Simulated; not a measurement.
# Mo2Al2B2, r2SCANh: a self-consistent calculation at fixed positions

Program: an electronic-structure code (development build), plane waves with its own PAW datasets. The cell is strained, with displaced atoms. It was generated, and needn't be a real material.

## Input

Lengths are in Å, energies in eV and positions fractional. Keys for the starting density, mixing and convergence are left out.

```yaml
crystal:
  lattice:
    - [3.137367, 0.037888, 0.002956]
    - [1.486201, -6.903116, -0.012046]
    - [-0.002855, -0.005999, -3.11162]
  atoms:
    - { symbol: Mo, position: [0.087397, 0.826044, 0.752845], spin: 2.0 }
    - { symbol: Mo, position: [0.916786, 0.174639, 0.248859], spin: 2.0 }
    - { symbol: Al, position: [0.307401, 0.388841, 0.750618] }
    - { symbol: Al, position: [0.714051, 0.607099, 0.257173] }
    - { symbol: B, position: [0.472053, 0.074947, 0.740515] }
    - { symbol: B, position: [0.534006, 0.929348, 0.255748] }
kpoints:
  mp_grid: { grid: [4, 2, 4], shift: [0, 0, 0] }
magnetization:
  spin_polarized: true
scf:
  occupations: { method: fermi_dirac }
hamiltonian:
  pseudopotentials: { kind: paw }
  xc: r2scanh
basis:
  ecutwfc: 500
```

## Result

The hybrid ran on the mesh above. Its free energy and density were then corrected to a 6×3×6 mesh, by adding the change that an r2SCAN run showed between the two meshes.

- Free energy: -11330.8104 eV per cell, -1888.4684 eV per atom (its zero depends on the PAW datasets)
- Valence electrons: 40
- k-points at the start of the run: 20
- Spin: collinear, with every site's spin moment under 0.01 μB

Electrons near each atom are the smooth valence density's integral over a sphere (radii in Å: Mo 1.40, Al 1.40, B 1.15). The spheres may overlap, only waves up to 11 Å⁻¹ are summed, and the values aren't ionic charges.

| Atom | Electrons |
|---|---|
| Mo 1 | 13.11 |
| Mo 2 | 13.16 |
| Al 3 | 2.62 |
| Al 4 | 2.57 |
| B 5 | 3.37 |
| B 6 | 3.35 |

Long-wave Fourier components of the smooth valence density, as the integral over the cell of the density times exp(-iG·r), in electrons:

| h k l | d, Å | Re | Im |
|---|---|---|---|
| 0 1 0 | 6.920 | 12.5 | -0.13 |
| 0 2 0 | 3.460 | -7.96 | 0.00 |
| 0 0 1 | 3.112 | 0.02 | 0.00 |
| 1 0 0 | 3.075 | 10.5 | -0.10 |
| 1 1 0 | 3.043 | 10.2 | -0.08 |
| 0 1 1 | 2.842 | -11.3 | 0.09 |
| 0 1 -1 | 2.834 | 11.3 | 0.06 |
| 1 -1 0 | 2.623 | -2.17 | -0.02 |
| 1 2 0 | 2.566 | -2.29 | 0.07 |
| 0 2 1 | 2.318 | -7.82 | 0.07 |
| 0 2 -1 | 2.309 | 7.51 | 0.07 |
| 0 3 0 | 2.307 | -10.4 | 0.06 |
| 1 0 -1 | 2.190 | -5.16 | 0.05 |
| 1 0 1 | 2.184 | 5.49 | -0.10 |

This state isn't known to be the ground state.
